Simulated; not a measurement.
# In2Nb2O8, r2SCAN: a self-consistent calculation at fixed positions

Program: an electronic-structure code (development build), plane waves with its own PAW datasets. The cell is strained, with displaced atoms. It was generated, and needn't be a real material.

## Input

Lengths are in Å, energies in eV and positions fractional. Keys for the starting density, mixing and convergence are left out.

```yaml
crystal:
  lattice:
    - [5.249336, -0.199806, -0.119725]
    - [-0.224156, 5.684993, 0.162757]
    - [-0.209835, 0.140053, 4.768919]
  atoms:
    - { symbol: In, position: [0.25175, 0.312521, 0.506025] }
    - { symbol: In, position: [0.751666, 0.680443, 0.496175] }
    - { symbol: Nb, position: [0.239064, 0.821991, 0.002694] }
    - { symbol: Nb, position: [0.742802, 0.178347, 0.000457] }
    - { symbol: O, position: [0.900848, 0.378974, 0.26362] }
    - { symbol: O, position: [0.60222, 0.374488, 0.747859] }
    - { symbol: O, position: [0.09909, 0.60777, 0.744069] }
    - { symbol: O, position: [0.400704, 0.624504, 0.265929] }
    - { symbol: O, position: [0.431206, 0.098844, 0.226482] }
    - { symbol: O, position: [0.05615, 0.111676, 0.778345] }
    - { symbol: O, position: [0.556556, 0.898511, 0.790904] }
    - { symbol: O, position: [0.945451, 0.899496, 0.224497] }
kpoints:
  mp_grid: { grid: [4, 3, 4], shift: [0.0, 0.5, 0.5] }
magnetization:
  spin_polarized: false
scf:
  occupations: { method: fermi_dirac }
  lower_state_search: "off"
hamiltonian:
  pseudopotentials: { kind: paw }
  xc: r2scan
basis:
  ecutwfc: 500
```

## Result

- Free energy: -24907.8648 eV per cell, -2075.6554 eV per atom (its zero depends on the PAW datasets)
- Energy extrapolated to zero smearing: -24907.8648 eV per cell
- Valence electrons: 100
- k-points at the start of the run: 24
- Spin: not polarised

Electrons near each atom are the smooth valence density's integral over a sphere (radii in Å: In 1.40, Nb 1.40, O 0.95). The spheres may overlap, only waves up to 11 Å⁻¹ are summed, and the values aren't ionic charges.

| Atom | Electrons |
|---|---|
| In 1 | 11.70 |
| In 2 | 11.60 |
| Nb 3 | 12.09 |
| Nb 4 | 12.28 |
| O 5 | 5.81 |
| O 6 | 5.91 |
| O 7 | 5.80 |
| O 8 | 5.85 |
| O 9 | 5.78 |
| O 10 | 5.82 |
| O 11 | 5.78 |
| O 12 | 5.82 |

Long-wave Fourier components of the smooth valence density, as its integral over the cell times exp(-iG·r), in electrons:

| h k l | d, Å | Re | Im |
|---|---|---|---|
| 0 1 0 | 5.666 | 1.93 | -0.83 |
| 1 0 0 | 5.228 | 0.51 | -0.37 |
| 0 0 1 | 4.758 | 1.69 | -0.17 |
| 1 -1 0 | 3.993 | -2.74 | -0.85 |
| 0 1 1 | 3.745 | 19.3 | -0.50 |
| 1 1 0 | 3.708 | 1.69 | -0.22 |
| 1 0 -1 | 3.635 | -0.14 | 0.25 |
| 0 1 -1 | 3.549 | 15.9 | 0.96 |
| 1 0 1 | 3.413 | -0.19 | 0.20 |
| 1 -1 -1 | 3.198 | -25.0 | -0.01 |
| 1 1 -1 | 2.938 | 24.4 | 1.45 |
| 1 -1 1 | 2.935 | -24.8 | -0.42 |
| 1 1 1 | 2.911 | 22.8 | 0.12 |
| 0 2 0 | 2.833 | -11.5 | -0.43 |

This state isn't known to be the ground state.
